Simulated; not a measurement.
# SrGe2Au2, PBE: a self-consistent calculation at fixed positions

Program: an electronic-structure code (development build), plane waves with its own PAW datasets. The cell matches entry 7209408 of the Crystallography Open Database, at 0.993 times its volume per atom.

## Input

Lengths are in Å, energies in eV and positions fractional. Keys for the starting density, mixing and convergence are left out.

```yaml
crystal:
  lattice:
    - [0.0, 4.498725, 0.0]
    - [4.498725, 0.0, 0.0]
    - [2.249363, 2.249363, -5.162063]
  atoms:
    - { symbol: Sr, position: [0.0, 0.0, 0.0] }
    - { symbol: Ge, position: [0.381, 0.381, 0.238] }
    - { symbol: Ge, position: [0.619, 0.619, 0.762] }
    - { symbol: Au, position: [0.75, 0.25, 0.5] }
    - { symbol: Au, position: [0.25, 0.75, 0.5] }
kpoints:
  mp_grid: { grid: [5, 5, 4], shift: [0.0, 0.0, 0.0] }
magnetization:
  spin_polarized: false
scf:
  occupations: { method: fermi_dirac }
  lower_state_search: "off"
hamiltonian:
  pseudopotentials: { kind: paw }
  xc: pbe
basis:
  ecutwfc: 420
```

## Result

- Free energy: -38435.2405 eV per cell, -7687.0481 eV per atom (its zero depends on the PAW datasets)
- Energy extrapolated to zero smearing: -38435.2043 eV per cell
- Valence electrons: 76
- k-points at the start of the run: 33
- Spin: not polarised

Electrons near each atom are the smooth valence density's integral over a sphere (radii in Å: Sr 1.40, Ge 1.40, Au 1.40). The spheres may overlap, only waves up to 11 Å⁻¹ are summed, and the values aren't ionic charges.

| Atom | Electrons |
|---|---|
| Sr 1 | 7.98 |
| Ge 2 | 13.09 |
| Ge 3 | 13.09 |
| Au 4 | 17.99 |
| Au 5 | 17.99 |

Long-wave Fourier components of the smooth valence density, as its integral over the cell times exp(-iG·r), in electrons:

| h k l | d, Å | Re | Im |
|---|---|---|---|
| 0 0 1 | 5.162 | -22.8 | 0.00 |
| 0 1 0 | 4.124 | -10.2 | 0.00 |
| 0 1 1 | 4.124 | -10.2 | 0.00 |
| 1 0 0 | 4.124 | -10.2 | 0.00 |
| 1 0 1 | 4.124 | -10.2 | 0.00 |
| 1 1 1 | 3.181 | 0.24 | 0.00 |
| 1 -1 0 | 3.181 | 0.23 | 0.00 |
| 0 1 2 | 2.733 | 15.4 | 0.00 |
| 0 1 -1 | 2.733 | 15.4 | 0.00 |
| 1 0 2 | 2.733 | 15.4 | 0.00 |
| 1 0 -1 | 2.733 | 15.4 | 0.00 |
| 1 1 0 | 2.708 | 26.6 | 0.00 |
| 1 1 2 | 2.708 | 26.6 | 0.00 |
| 1 -1 1 | 2.708 | 26.6 | 0.00 |

This state isn't known to be the ground state.
